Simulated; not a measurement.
# Li2Be2B2O6, RPBE: a self-consistent calculation at fixed positions

Program: an electronic-structure code (development build), plane waves with its own PAW datasets. The cell is a known structure type with other elements put in, at an estimated volume, with no exact symmetry. It was generated, and needn't be a real material.

## Input

Lengths are in Å, energies in eV and positions fractional. Keys for the starting density, mixing and convergence are left out.

```yaml
crystal:
  lattice:
    - [4.66360248, 0.05230341, -0.00488141]
    - [2.33519226, 4.11502682, 0.01934399]
    - [1.846331, 1.53737614, 5.4500306]
  atoms:
    - { symbol: Li, position: [0.752176, 0.11774, 0.158031] }
    - { symbol: Li, position: [0.259484, 0.873775, 0.836531] }
    - { symbol: Be, position: [0.351472, 0.740682, 0.339822] }
    - { symbol: Be, position: [0.627363, 0.299753, 0.656593] }
    - { symbol: B, position: [0.077445, 0.405223, 0.272276] }
    - { symbol: B, position: [0.93707, 0.594876, 0.734115] }
    - { symbol: O, position: [0.124164, 0.703128, 0.205043] }
    - { symbol: O, position: [0.866001, 0.306562, 0.804822] }
    - { symbol: O, position: [0.325547, 0.095232, 0.26298] }
    - { symbol: O, position: [0.659635, 0.890181, 0.739854] }
    - { symbol: O, position: [0.247866, 0.588858, 0.656044] }
    - { symbol: O, position: [0.74807, 0.427802, 0.327514] }
kpoints:
  mp_grid: { grid: [5, 5, 4], shift: [0.0, 0.5, 0.5] }
magnetization:
  spin_polarized: false
scf:
  occupations: { method: fermi_dirac }
  lower_state_search: "off"
hamiltonian:
  pseudopotentials: { kind: paw }
  xc: rpbe
basis:
  ecutwfc: 420
```

## Result

- Free energy: -4341.8302 eV per cell, -361.8192 eV per atom (its zero depends on the PAW datasets)
- Energy extrapolated to zero smearing: -4341.8302 eV per cell
- Valence electrons: 52
- k-points at the start of the run: 50
- Spin: not polarised

Electrons near each atom are the smooth valence density's integral over a sphere (radii in Å: Li 1.40, Be 1.31, B 1.15, O 0.95). The spheres may overlap, only waves up to 11 Å⁻¹ are summed, and the values aren't ionic charges.

| Atom | Electrons |
|---|---|
| Li 1 | 3.79 |
| Li 2 | 3.82 |
| Be 3 | 4.55 |
| Be 4 | 3.83 |
| B 5 | 5.12 |
| B 6 | 5.26 |
| O 7 | 5.94 |
| O 8 | 5.92 |
| O 9 | 6.02 |
| O 10 | 5.95 |
| O 11 | 6.02 |
| O 12 | 5.93 |

Long-wave Fourier components of the smooth valence density, as its integral over the cell times exp(-iG·r), in electrons:

| h k l | d, Å | Re | Im |
|---|---|---|---|
| 0 0 1 | 5.444 | -2.36 | -0.38 |
| 1 0 0 | 3.985 | 3.70 | -0.17 |
| 0 1 0 | 3.933 | -3.84 | 1.10 |
| 1 1 1 | 3.888 | -0.80 | -0.64 |
| 1 1 0 | 3.732 | 1.51 | -1.07 |
| 0 1 1 | 3.704 | 0.94 | -0.90 |
| 1 0 1 | 3.474 | -3.02 | 0.25 |
| 1 0 -1 | 3.007 | 7.10 | 1.48 |
| 0 1 -1 | 2.841 | 7.85 | -0.38 |
| 1 1 2 | 2.795 | 17.9 | 0.72 |
| 0 0 2 | 2.722 | -23.3 | 0.18 |
| 1 1 -1 | 2.627 | 1.69 | -0.18 |
| 0 1 2 | 2.594 | 5.64 | -0.62 |
| 1 0 2 | 2.424 | -7.28 | -0.25 |

This state isn't known to be the ground state.
